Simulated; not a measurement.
# CrGa11P12, PBE +U: a self-consistent calculation at fixed positions

Program: an electronic-structure code (development build), plane waves with its own PAW datasets. The cell is a crystal's, with a point defect. It was generated, and needn't be a real material.

## Input

Lengths are in Å, energies in eV and positions fractional. Keys for the starting density, mixing and convergence are left out.

```yaml
crystal:
  lattice:
    - [0.0, 5.40136015, 5.40136015]
    - [5.40136015, 0.0, 5.40136015]
    - [8.10204022, 8.10204022, 0.0]
  atoms:
    - { symbol: Cr, position: [0.0, 0.0, 0.0], spin: 2.0 }
    - { symbol: Ga, position: [0.0, 0.0, 0.333333333] }
    - { symbol: Ga, position: [0.0, 0.0, 0.666666667] }
    - { symbol: Ga, position: [0.0, 0.5, 0.0] }
    - { symbol: Ga, position: [0.0, 0.5, 0.333333333] }
    - { symbol: Ga, position: [0.0, 0.5, 0.666666667] }
    - { symbol: Ga, position: [0.5, 0.0, 0.0] }
    - { symbol: Ga, position: [0.5, 0.0, 0.333333333] }
    - { symbol: Ga, position: [0.5, 0.0, 0.666666667] }
    - { symbol: Ga, position: [0.5, 0.5, 0.0] }
    - { symbol: Ga, position: [0.5, 0.5, 0.333333333] }
    - { symbol: Ga, position: [0.5, 0.5, 0.666666667] }
    - { symbol: P, position: [0.124645694, 0.124645694, 0.083097129] }
    - { symbol: P, position: [0.125, 0.125, 0.416666667] }
    - { symbol: P, position: [0.124645694, 0.124645694, 0.750708612] }
    - { symbol: P, position: [0.124645694, 0.626062917, 0.083097129] }
    - { symbol: P, position: [0.125, 0.625, 0.416666667] }
    - { symbol: P, position: [0.125, 0.625, 0.75] }
    - { symbol: P, position: [0.626062917, 0.124645694, 0.083097129] }
    - { symbol: P, position: [0.625, 0.125, 0.416666667] }
    - { symbol: P, position: [0.625, 0.125, 0.75] }
    - { symbol: P, position: [0.625, 0.625, 0.083333333] }
    - { symbol: P, position: [0.625, 0.625, 0.416666667] }
    - { symbol: P, position: [0.625, 0.625, 0.75] }
kpoints:
  mp_grid: { grid: [3, 3, 2], shift: [0.0, 0.0, 0.0] }
magnetization:
  spin_polarized: true
scf:
  occupations: { method: fermi_dirac, width: 0.0345 }
hamiltonian:
  pseudopotentials: { kind: paw }
  xc: pbe
  hubbard:
    projectors: all-electron-ortho-atomic
    sites: [{ species: Cr, l: d, u_eff: 2.07 }]
basis:
  ecutwfc: 420
total_charge: 1
```

## Result

- Free energy: -54073.4345 eV per cell, -2253.0598 eV per atom (its zero depends on the PAW datasets)
- Energy extrapolated to zero smearing: -54073.4242 eV per cell
- Valence electrons: 216
- k-points at the start of the run: 8
- Spin: collinear

Electrons near each atom are the smooth valence density's integral over a sphere (radii in Å: Cr 1.40, Ga 1.40, P 1.39). The spheres may overlap, only waves up to 11 Å⁻¹ are summed, and the values aren't ionic charges. The spin moments are the program's own, from other spheres that don't overlap.

| Atom | Electrons | Spin moment, μB |
|---|---|---|
| Cr 1 | 13.42 | 2.65 |
| Ga 2 | 12.36 | 0.00 |
| Ga 3 | 12.36 | 0.00 |
| Ga 4 | 12.35 | 0.00 |
| Ga 5 | 12.36 | 0.00 |
| Ga 6 | 12.36 | 0.00 |
| Ga 7 | 12.35 | 0.00 |
| Ga 8 | 12.36 | 0.00 |
| Ga 9 | 12.36 | 0.00 |
| Ga 10 | 12.35 | 0.00 |
| Ga 11 | 12.36 | 0.00 |
| Ga 12 | 12.36 | 0.00 |
| P 13 | 4.70 | -0.11 |
| P 14 | 4.67 | -0.04 |
| P 15 | 4.71 | -0.10 |
| P 16 | 4.70 | -0.12 |
| P 17 | 4.69 | -0.01 |
| P 18 | 4.70 | -0.01 |
| P 19 | 4.70 | -0.12 |
| P 20 | 4.69 | -0.01 |
| P 21 | 4.70 | -0.01 |
| P 22 | 4.70 | -0.01 |
| P 23 | 4.70 | 0.00 |
| P 24 | 4.70 | 0.00 |

Eigenvalues of the Hubbard occupation matrices (spin up; spin down):

- Cr 1 3d: 0.65 0.66 0.71 0.97 0.97; 0.06 0.06 0.22 0.23 0.24

Long-wave Fourier components of the smooth valence density, as its integral over the cell times exp(-iG·r), in electrons:

| h k l | d, Å | Re | Im |
|---|---|---|---|
| 0 0 1 | 9.355 | 0.92 | 0.03 |
| 1 1 1 | 6.615 | 0.85 | -0.04 |
| 0 1 0 | 6.237 | 0.80 | 0.08 |
| 1 0 0 | 6.237 | 0.80 | 0.08 |
| 0 1 1 | 6.237 | 0.86 | 0.01 |
| 1 0 1 | 6.237 | 0.86 | 0.01 |
| 1 1 0 | 5.401 | 0.81 | 0.00 |
| 1 1 2 | 5.401 | 0.75 | -0.05 |
| 0 0 2 | 4.678 | 0.65 | 0.09 |
| 0 1 -1 | 4.538 | 0.68 | 0.02 |
| 1 0 -1 | 4.538 | 0.68 | 0.02 |
| 0 1 2 | 4.538 | 0.72 | 0.01 |
| 1 0 2 | 4.538 | 0.72 | 0.01 |
| 1 -1 0 | 3.819 | 0.54 | 0.00 |

This state isn't known to be the ground state.
